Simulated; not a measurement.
# OsC2H3N, PBE: a self-consistent calculation at fixed positions

Program: an electronic-structure code (development build), plane waves with its own PAW datasets. The system is an isolated atom, molecule or cluster in a periodic box.

## Input

Lengths are in Å, energies in eV and positions fractional. Keys for the starting density, mixing and convergence are left out.

```yaml
crystal:
  lattice:
    - [11.168579, 0.0, 0.0]
    - [0.0, 11.222785, 0.0]
    - [0.0, 0.0, 12.975925]
  atoms:
    - { symbol: Os, position: [0.471524004, 0.474641287, 0.499492235] }
    - { symbol: C, position: [0.551909689, 0.557125852, 0.37528137] }
    - { symbol: H, position: [0.532885274, 0.652548902, 0.375641812] }
    - { symbol: H, position: [0.650862543, 0.546647476, 0.375291895] }
    - { symbol: H, position: [0.518693744, 0.520299733, 0.30050799] }
    - { symbol: C, position: [0.392393126, 0.38909449, 0.628505866] }
    - { symbol: "N", position: [0.349137457, 0.347451098, 0.69949201] }
kpoints:
  mp_grid: { grid: [1, 1, 1], shift: [0.0, 0.0, 0.0] }
magnetization:
  spin_polarized: false
scf:
  occupations: { method: fermi_dirac }
  lower_state_search: "off"
hamiltonian:
  pseudopotentials: { kind: paw }
  xc: pbe
basis:
  ecutwfc: 420
```

## Result

- Free energy: -12308.9387 eV per cell, -1758.4198 eV per atom (its zero depends on the PAW datasets)
- Energy extrapolated to zero smearing: -12308.6242 eV per cell
- Valence electrons: 32
- k-points at the start of the run: 1
- Spin: not polarised

Electrons near each atom are the smooth valence density's integral over a sphere (radii in Å: Os 1.40, C 1.06, H 0.66, N 1.02). The spheres may overlap, only waves up to 11 Å⁻¹ are summed, and the values aren't ionic charges.

| Atom | Electrons |
|---|---|
| Os 1 | 14.36 |
| C 2 | 4.44 |
| H 3 | 0.85 |
| H 4 | 0.83 |
| H 5 | 0.82 |
| C 6 | 4.73 |
| N 7 | 5.24 |

Long-wave Fourier components of the smooth valence density, as its integral over the cell times exp(-iG·r), in electrons:

| h k l | d, Å | Re | Im |
|---|---|---|---|
| 0 0 1 | 12.976 | -23.9 | 2.59 |
| 0 1 0 | 11.223 | -26.7 | -6.47 |
| 1 0 0 | 11.169 | -26.8 | -6.87 |
| 0 1 1 | 8.488 | 28.4 | 3.18 |
| 0 1 -1 | 8.488 | 13.7 | 3.82 |
| 1 0 1 | 8.465 | 28.2 | 3.52 |
| 1 0 -1 | 8.465 | 14.0 | 4.21 |
| 1 1 0 | 7.917 | 17.1 | 8.67 |
| 1 -1 0 | 7.917 | 29.0 | 0.35 |
| 1 1 1 | 6.758 | -25.7 | -9.86 |
| 1 1 -1 | 6.758 | -6.14 | -1.20 |
| 1 -1 1 | 6.758 | -21.5 | 2.32 |
| 1 -1 -1 | 6.758 | -21.9 | -2.99 |
| 0 0 2 | 6.488 | 9.15 | -0.25 |

This state isn't known to be the ground state.
